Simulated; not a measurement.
# B4La2Ni5, PBE: a self-consistent calculation at fixed positions

Program: an electronic-structure code (development build), plane waves with its own PAW datasets. The cell is strained, with displaced atoms. It was generated, and needn't be a real material.

## Input

Lengths are in Å, energies in eV and positions fractional. Keys for the starting density, mixing and convergence are left out.

```yaml
crystal:
  lattice:
    - [-0.00159, 5.196435, 0.026683]
    - [4.929459, -2.599726, -0.041243]
    - [1.017154, 2.569219, -5.545062]
  atoms:
    - { symbol: B, position: [0.376766, 0.600605, 0.835858] }
    - { symbol: B, position: [0.626755, 0.397159, 0.154262] }
    - { symbol: La, position: [0.082715, 0.803204, 0.622676] }
    - { symbol: La, position: [0.927395, 0.191643, 0.339425] }
    - { symbol: Ni, position: [0.484838, 0.290695, 0.856913] }
    - { symbol: Ni, position: [0.030525, 0.714669, 0.136036] }
    - { symbol: Ni, position: [0.565314, 0.733808, 0.124892] }
    - { symbol: Ni, position: [0.93356, 0.27892, 0.863738] }
    - { symbol: Ni, position: [0.505312, 0.511961, 0.504043] }
    - { symbol: B, position: [0.455014, 0.029759, 0.142254] }
    - { symbol: B, position: [0.523856, 0.941028, 0.869897] }
kpoints:
  mp_grid: { grid: [5, 4, 3], shift: [0.5, 0.5, 0.0] }
magnetization:
  spin_polarized: false
scf:
  occupations: { method: fermi_dirac }
  lower_state_search: "off"
hamiltonian:
  pseudopotentials: { kind: paw }
  xc: pbe
basis:
  ecutwfc: 420
```

## Result

- Free energy: -42327.1902 eV per cell, -3847.9264 eV per atom (its zero depends on the PAW datasets)
- Energy extrapolated to zero smearing: -42327.0999 eV per cell
- Valence electrons: 124
- k-points at the start of the run: 30
- Spin: not polarised

Electrons near each atom are the smooth valence density's integral over a sphere (radii in Å: B 1.15, La 1.40, Ni 1.38). The spheres may overlap, only waves up to 11 Å⁻¹ are summed, and the values aren't ionic charges.

| Atom | Electrons |
|---|---|
| B 1 | 3.08 |
| B 2 | 3.04 |
| La 3 | 8.33 |
| La 4 | 8.29 |
| Ni 5 | 18.04 |
| Ni 6 | 18.12 |
| Ni 7 | 18.12 |
| Ni 8 | 18.08 |
| Ni 9 | 17.92 |
| B 10 | 3.32 |
| B 11 | 3.31 |

Long-wave Fourier components of the smooth valence density, as its integral over the cell times exp(-iG·r), in electrons:

| h k l | d, Å | Re | Im |
|---|---|---|---|
| 0 0 1 | 5.552 | 22.9 | 0.47 |
| 0 1 0 | 4.843 | -22.5 | 1.98 |
| 1 -1 0 | 4.383 | 8.68 | -1.64 |
| 1 0 1 | 4.358 | 8.80 | 1.64 |
| 1 0 0 | 4.122 | -11.5 | 7.93 |
| 1 -1 1 | 4.094 | -12.2 | -2.78 |
| 0 1 1 | 4.040 | 39.3 | -3.17 |
| 0 1 -1 | 3.354 | -26.9 | 1.95 |
| 1 -1 -1 | 3.025 | -18.6 | 2.25 |
| 1 0 2 | 2.997 | -18.0 | -1.54 |
| 0 0 2 | 2.776 | 3.43 | -1.38 |
| 1 0 -1 | 2.774 | 4.27 | 7.98 |
| 1 -2 0 | 2.768 | -18.7 | -2.43 |
| 1 1 1 | 2.764 | -19.4 | 7.42 |

This state isn't known to be the ground state.
